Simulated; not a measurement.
# Sn3Co4Er4, PBE: a self-consistent calculation at fixed positions

Program: an electronic-structure code (development build), plane waves with its own PAW datasets. The cell is a crystal's, with a point defect. It was generated, and needn't be a real material.

## Input

Lengths are in Å, energies in eV and positions fractional. Keys for the starting density, mixing and convergence are left out.

```yaml
crystal:
  lattice:
    - [7.19077, -0.015047, 0.000975]
    - [-0.009525, 4.558718, 0.003273]
    - [0.001022, 0.00542, 7.548204]
  atoms:
    - { symbol: Sn, position: [0.757062, 0.260018, 0.621387] }
    - { symbol: Sn, position: [0.742018, 0.752956, 0.12273] }
    - { symbol: Sn, position: [0.245206, 0.747924, 0.38349] }
    - { symbol: Co, position: [0.133817, 0.256742, 0.559373] }
    - { symbol: Co, position: [0.360306, 0.748101, 0.05125] }
    - { symbol: Co, position: [0.643189, 0.248411, 0.94568] }
    - { symbol: Co, position: [0.852991, 0.744054, 0.431718] }
    - { symbol: Er, position: [0.016733, 0.238215, 0.180982] }
    - { symbol: Er, position: [0.474179, 0.74935, 0.678116] }
    - { symbol: Er, position: [0.519851, 0.242672, 0.322921] }
    - { symbol: Er, position: [0.980668, 0.752574, 0.817468] }
kpoints:
  mp_grid: { grid: [3, 4, 3], shift: [0.5, 0.0, 0.0] }
magnetization:
  spin_polarized: false
scf:
  occupations: { method: fermi_dirac }
  lower_state_search: "off"
hamiltonian:
  pseudopotentials: { kind: paw }
  xc: pbe
basis:
  ecutwfc: 420
```

## Result

- Free energy: -86921.2677 eV per cell, -7901.9334 eV per atom (its zero depends on the PAW datasets)
- Energy extrapolated to zero smearing: -86920.0109 eV per cell
- Valence electrons: 198
- k-points at the start of the run: 19
- Spin: not polarised

Electrons near each atom are the smooth valence density's integral over a sphere (radii in Å: Sn 1.40, Co 1.39, Er 1.40). The spheres may overlap, only waves up to 11 Å⁻¹ are summed, and the values aren't ionic charges.

| Atom | Electrons |
|---|---|
| Sn 1 | 12.48 |
| Sn 2 | 12.51 |
| Sn 3 | 12.47 |
| Co 4 | 16.32 |
| Co 5 | 16.26 |
| Co 6 | 16.38 |
| Co 7 | 16.49 |
| Er 8 | 20.00 |
| Er 9 | 20.02 |
| Er 10 | 20.07 |
| Er 11 | 20.00 |

Long-wave Fourier components of the smooth valence density, as its integral over the cell times exp(-iG·r), in electrons:

| h k l | d, Å | Re | Im |
|---|---|---|---|
| 0 0 1 | 7.548 | -9.67 | -8.96 |
| 1 0 0 | 7.191 | 0.56 | 13.2 |
| 1 0 1 | 5.207 | -10.5 | 8.84 |
| 1 0 -1 | 5.206 | -0.34 | 8.08 |
| 0 1 0 | 4.559 | 0.54 | 10.8 |
| 0 1 1 | 3.905 | -17.9 | 5.20 |
| 0 1 -1 | 3.900 | 21.9 | 9.23 |
| 1 -1 0 | 3.857 | -10.9 | 1.60 |
| 1 1 0 | 3.843 | 11.0 | -1.67 |
| 0 0 2 | 3.774 | 1.29 | -8.29 |
| 2 0 0 | 3.595 | 23.2 | 0.85 |
| 1 -1 -1 | 3.436 | -13.3 | 8.32 |
| 1 -1 1 | 3.433 | -14.6 | -7.76 |
| 1 1 1 | 3.426 | 18.1 | 8.44 |

This state isn't known to be the ground state.
